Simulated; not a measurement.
# Ti3Ag, r2SCAN: a self-consistent calculation at fixed positions

Program: an electronic-structure code (development build), plane waves with its own PAW datasets. The cell is strained, with displaced atoms. It was generated, and needn't be a real material.

## Input

Lengths are in Å, energies in eV and positions fractional. Keys for the starting density, mixing and convergence are left out.

```yaml
crystal:
  lattice:
    - [4.064316, 0.040824, -0.016846]
    - [0.040824, 4.095904, 0.018246]
    - [-0.015893, 0.017213, 4.057225]
  atoms:
    - { symbol: Ti, position: [0.010574, 0.461924, 0.48471] }
    - { symbol: Ti, position: [0.439706, 0.962945, 0.4729] }
    - { symbol: Ag, position: [0.020373, 0.985041, 0.027711] }
    - { symbol: Ti, position: [0.55749, 0.468291, 0.017489] }
kpoints:
  mp_grid: { grid: [5, 5, 5], shift: [0.5, 0.0, 0.5] }
magnetization:
  spin_polarized: false
scf:
  occupations: { method: fermi_dirac }
  lower_state_search: "off"
hamiltonian:
  pseudopotentials: { kind: paw }
  xc: r2scan
basis:
  ecutwfc: 500
```

## Result

- Free energy: -15116.0607 eV per cell, -3779.0152 eV per atom (its zero depends on the PAW datasets)
- Energy extrapolated to zero smearing: -15115.9677 eV per cell
- Valence electrons: 55
- k-points at the start of the run: 63
- Spin: not polarised

Electrons near each atom are the smooth valence density's integral over a sphere (radii in Å: Ti 1.40, Ag 1.40). The spheres may overlap, only waves up to 11 Å⁻¹ are summed, and the values aren't ionic charges.

| Atom | Electrons |
|---|---|
| Ti 1 | 10.95 |
| Ti 2 | 10.97 |
| Ag 3 | 18.45 |
| Ti 4 | 10.91 |

Long-wave Fourier components of the smooth valence density, as its integral over the cell times exp(-iG·r), in electrons:

| h k l | d, Å | Re | Im |
|---|---|---|---|
| 0 1 0 | 4.095 | 6.23 | -0.42 |
| 1 0 0 | 4.064 | 7.15 | -2.67 |
| 0 0 1 | 4.057 | 5.97 | -6.01 |
| 1 1 0 | 2.914 | 6.58 | -6.81 |
| 0 1 1 | 2.895 | 5.43 | -2.02 |
| 1 0 -1 | 2.883 | 5.40 | 4.85 |
| 0 1 -1 | 2.869 | 5.09 | 1.64 |
| 1 0 1 | 2.859 | 4.42 | 2.97 |
| 1 -1 0 | 2.856 | 4.27 | -5.26 |
| 1 1 1 | 2.367 | 25.2 | 1.97 |
| 1 1 -1 | 2.366 | 26.9 | 4.06 |
| 1 -1 -1 | 2.349 | 26.3 | -5.39 |
| 1 -1 1 | 2.322 | 24.6 | -6.80 |
| 0 2 0 | 2.048 | 21.8 | 8.01 |

This state isn't known to be the ground state.
